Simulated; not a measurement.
# Te2Cd4Cl4Se6, PBE: a self-consistent calculation at fixed positions

Program: an electronic-structure code (development build), plane waves with its own PAW datasets. The cell is a known structure type with other elements put in, at an estimated volume. It was generated, and needn't be a real material.

## Input

Lengths are in Å, energies in eV and positions fractional. Keys for the starting density, mixing and convergence are left out.

```yaml
crystal:
  lattice:
    - [7.130322, 0.0, 0.0]
    - [0.928349, 7.206982, 0.0]
    - [3.240037, 2.925526, 7.729962]
  atoms:
    - { symbol: Te, position: [0.22714, 0.23982, 0.75794] }
    - { symbol: Te, position: [0.77286, 0.76018, 0.24206] }
    - { symbol: Cd, position: [0.71739, 0.55894, 0.73304] }
    - { symbol: Cd, position: [0.28261, 0.44106, 0.26696] }
    - { symbol: Cd, position: [0.27495, 0.82169, 0.53835] }
    - { symbol: Cd, position: [0.72505, 0.17831, 0.46165] }
    - { symbol: Cl, position: [0.14839, 0.07679, 0.24609] }
    - { symbol: Cl, position: [0.85161, 0.92321, 0.75391] }
    - { symbol: Cl, position: [0.69513, 0.30414, 0.08531] }
    - { symbol: Cl, position: [0.30487, 0.69586, 0.91469] }
    - { symbol: Se, position: [0.5112, 0.3359, 0.7027] }
    - { symbol: Se, position: [0.4888, 0.6641, 0.2973] }
    - { symbol: Se, position: [0.3342, 0.1641, 0.5339] }
    - { symbol: Se, position: [0.6658, 0.8359, 0.4661] }
    - { symbol: Se, position: [0.0931, 0.5028, 0.6465] }
    - { symbol: Se, position: [0.9069, 0.4972, 0.3535] }
kpoints:
  mp_grid: { grid: [3, 3, 3], shift: [0.5, 0.5, 0.5] }
magnetization:
  spin_polarized: false
scf:
  occupations: { method: gaussian, width: 0.0127 }
  lower_state_search: "off"
hamiltonian:
  pseudopotentials: { kind: paw }
  xc: pbe
basis:
  ecutwfc: 420
```

## Result

- Free energy: -84099.5576 eV per cell, -5256.2223 eV per atom (its zero depends on the PAW datasets)
- Energy extrapolated to zero smearing: -84099.5576 eV per cell
- Valence electrons: 236
- k-points at the start of the run: 14
- Spin: not polarised

Electrons near each atom are the smooth valence density's integral over a sphere (radii in Å: Te 1.40, Cd 1.40, Cl 1.28, Se 1.40). The spheres may overlap, only waves up to 11 Å⁻¹ are summed, and the values aren't ionic charges.

| Atom | Electrons |
|---|---|
| Te 1 | 15.29 |
| Te 2 | 15.29 |
| Cd 3 | 18.74 |
| Cd 4 | 18.74 |
| Cd 5 | 18.78 |
| Cd 6 | 18.78 |
| Cl 7 | 6.16 |
| Cl 8 | 6.16 |
| Cl 9 | 6.15 |
| Cl 10 | 6.15 |
| Se 11 | 15.77 |
| Se 12 | 15.77 |
| Se 13 | 15.70 |
| Se 14 | 15.70 |
| Se 15 | 15.72 |
| Se 16 | 15.72 |

Long-wave Fourier components of the smooth valence density, as its integral over the cell times exp(-iG·r), in electrons:

| h k l | d, Å | Re | Im |
|---|---|---|---|
| 0 0 1 | 7.730 | -83.1 | 0.00 |
| 0 1 0 | 6.740 | -38.6 | 0.00 |
| 1 0 0 | 6.638 | -25.4 | 0.00 |
| 0 1 1 | 6.304 | 16.5 | 0.00 |
| 1 0 1 | 6.203 | 23.9 | 0.00 |
| 1 1 1 | 5.356 | 16.2 | 0.00 |
| 1 -1 0 | 4.753 | 14.7 | 0.00 |
| 1 1 0 | 4.706 | -23.4 | 0.00 |
| 0 1 -1 | 4.371 | -27.6 | 0.00 |
| 1 0 -1 | 4.349 | -0.53 | 0.00 |
| 1 1 2 | 4.151 | 34.8 | 0.00 |
| 1 -1 -1 | 4.054 | -15.1 | 0.00 |
| 1 -1 1 | 4.044 | 54.5 | 0.00 |
| 0 1 2 | 4.023 | 47.1 | 0.00 |

This state isn't known to be the ground state.
